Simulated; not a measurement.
# In2Fe2F4O4Ni, r2SCAN: a self-consistent calculation at fixed positions

Program: an electronic-structure code (development build), plane waves with its own PAW datasets. The cell is a crystal's, with a point defect. It was generated, and needn't be a real material.

## Input

Lengths are in Å, energies in eV and positions fractional. Keys for the starting density, mixing and convergence are left out.

```yaml
crystal:
  lattice:
    - [0.012544, 5.061849, -0.00576]
    - [6.112036, -2.515862, 0.011226]
    - [1.349384, 0.00954, -5.467908]
  atoms:
    - { symbol: In, position: [0.187954, 0.00447, 0.749347] }
    - { symbol: In, position: [0.810283, 0.996954, 0.247368] }
    - { symbol: Fe, position: [0.50335, 0.498898, 0.001488] }
    - { symbol: Fe, position: [0.000969, 0.499172, 0.490626] }
    - { symbol: F, position: [0.73942, 0.390215, 0.811634] }
    - { symbol: F, position: [0.346329, 0.612052, 0.682747] }
    - { symbol: F, position: [0.247103, 0.605159, 0.189736] }
    - { symbol: F, position: [0.65395, 0.399604, 0.31723] }
    - { symbol: O, position: [0.192634, 0.194196, 0.033502] }
    - { symbol: O, position: [0.987623, 0.807931, 0.464391] }
    - { symbol: O, position: [0.812681, 0.809796, 0.971004] }
    - { symbol: O, position: [0.008439, 0.19717, 0.539512] }
    - { symbol: Ni, position: [0.366213, 0.075067, 0.281058] }
kpoints:
  mp_grid: { grid: [4, 3, 4], shift: [0.0, 0.5, 0.5] }
magnetization:
  spin_polarized: false
scf:
  occupations: { method: fermi_dirac }
  lower_state_search: "off"
hamiltonian:
  pseudopotentials: { kind: paw }
  xc: r2scan
basis:
  ecutwfc: 500
```

## Result

- Free energy: -31548.7999 eV per cell, -2426.8308 eV per atom (its zero depends on the PAW datasets)
- Energy extrapolated to zero smearing: -31548.6541 eV per cell
- Valence electrons: 128
- k-points at the start of the run: 24
- Spin: not polarised

Electrons near each atom are the smooth valence density's integral over a sphere (radii in Å: In 1.40, Fe 1.40, F 0.96, O 0.95, Ni 1.38). The spheres may overlap, only waves up to 11 Å⁻¹ are summed, and the values aren't ionic charges.

| Atom | Electrons |
|---|---|
| In 1 | 11.54 |
| In 2 | 11.68 |
| Fe 3 | 15.68 |
| Fe 4 | 15.85 |
| F 5 | 6.69 |
| F 6 | 6.68 |
| F 7 | 6.71 |
| F 8 | 6.73 |
| O 9 | 5.73 |
| O 10 | 5.67 |
| O 11 | 5.64 |
| O 12 | 5.64 |
| Ni 13 | 17.82 |

Long-wave Fourier components of the smooth valence density, as its integral over the cell times exp(-iG·r), in electrons:

| h k l | d, Å | Re | Im |
|---|---|---|---|
| 0 1 0 | 5.942 | -5.09 | -7.56 |
| 0 0 1 | 5.470 | -3.40 | -16.9 |
| 1 0 0 | 4.664 | 4.15 | -11.3 |
| 1 -1 0 | 4.650 | 10.4 | -15.3 |
| 0 1 1 | 4.609 | -7.98 | -11.3 |
| 1 0 1 | 3.729 | -24.7 | 11.4 |
| 1 -1 -1 | 3.714 | 31.2 | -2.13 |
| 0 1 -1 | 3.618 | 3.51 | 12.8 |
| 1 -1 1 | 3.393 | 25.5 | 6.26 |
| 1 0 -1 | 3.393 | -26.3 | -5.96 |
| 1 1 0 | 3.126 | 6.06 | -4.82 |
| 1 -2 0 | 3.113 | 23.9 | -12.7 |
| 0 2 0 | 2.971 | 36.6 | -10.5 |
| 1 1 1 | 2.967 | 29.0 | 15.2 |

This state isn't known to be the ground state.
